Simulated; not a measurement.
# Au2Pb2Pr2, PBE: a self-consistent calculation at fixed positions

Program: an electronic-structure code (development build), plane waves with its own PAW datasets. The cell is disordered. It was generated, and needn't be a real material.

## Input

Lengths are in Å, energies in eV and positions fractional. Keys for the starting density, mixing and convergence are left out.

```yaml
crystal:
  lattice:
    - [5.105489, 1.483805, -0.858906]
    - [-0.220276, 5.788346, -0.133548]
    - [0.170464, 0.132203, 6.065992]
  atoms:
    - { symbol: Au, position: [0.752335, 0.024646, 0.862362] }
    - { symbol: Au, position: [0.254247, 0.04437, 0.037643] }
    - { symbol: Pb, position: [0.396601, 0.325927, 0.397558] }
    - { symbol: Pb, position: [0.969181, 0.423319, 0.66446] }
    - { symbol: Pr, position: [0.78164, 0.548178, 0.141493] }
    - { symbol: Pr, position: [0.184658, 0.874931, 0.532185] }
kpoints:
  mp_grid: { grid: [4, 3, 3], shift: [0.5, 0.5, 0.0] }
magnetization:
  spin_polarized: false
scf:
  occupations: { method: fermi_dirac }
  lower_state_search: "off"
hamiltonian:
  pseudopotentials: { kind: paw }
  xc: pbe
basis:
  ecutwfc: 420
```

## Result

- Free energy: -63980.8334 eV per cell, -10663.4722 eV per atom (its zero depends on the PAW datasets)
- Energy extrapolated to zero smearing: -63980.3126 eV per cell
- Valence electrons: 92
- k-points at the start of the run: 18
- Spin: not polarised

Electrons near each atom are the smooth valence density's integral over a sphere (radii in Å: Au 1.40, Pb 1.40, Pr 1.40). The spheres may overlap, only waves up to 11 Å⁻¹ are summed, and the values aren't ionic charges.

| Atom | Electrons |
|---|---|
| Au 1 | 17.74 |
| Au 2 | 17.79 |
| Pb 3 | 12.15 |
| Pb 4 | 12.16 |
| Pr 5 | 10.37 |
| Pr 6 | 10.39 |

Long-wave Fourier components of the smooth valence density, as its integral over the cell times exp(-iG·r), in electrons:

| h k l | d, Å | Re | Im |
|---|---|---|---|
| 0 0 1 | 6.018 | 8.19 | 6.02 |
| 0 1 0 | 5.618 | 14.2 | -12.7 |
| 1 0 0 | 5.180 | 7.49 | -4.02 |
| 1 1 0 | 4.379 | -7.96 | -6.21 |
| 1 0 -1 | 4.206 | 11.3 | -1.53 |
| 0 1 1 | 4.169 | 21.0 | 10.0 |
| 0 1 -1 | 4.048 | 20.5 | -9.88 |
| 1 1 -1 | 3.697 | 1.21 | -11.0 |
| 1 0 1 | 3.696 | -12.6 | 21.7 |
| 1 -1 0 | 3.415 | -0.91 | -13.7 |
| 1 1 1 | 3.403 | -12.9 | -7.55 |
| 1 -1 -1 | 3.112 | 21.6 | 13.1 |
| 0 0 2 | 3.009 | 11.2 | -0.79 |
| 1 -1 1 | 2.846 | -15.2 | -12.5 |

This state isn't known to be the ground state.
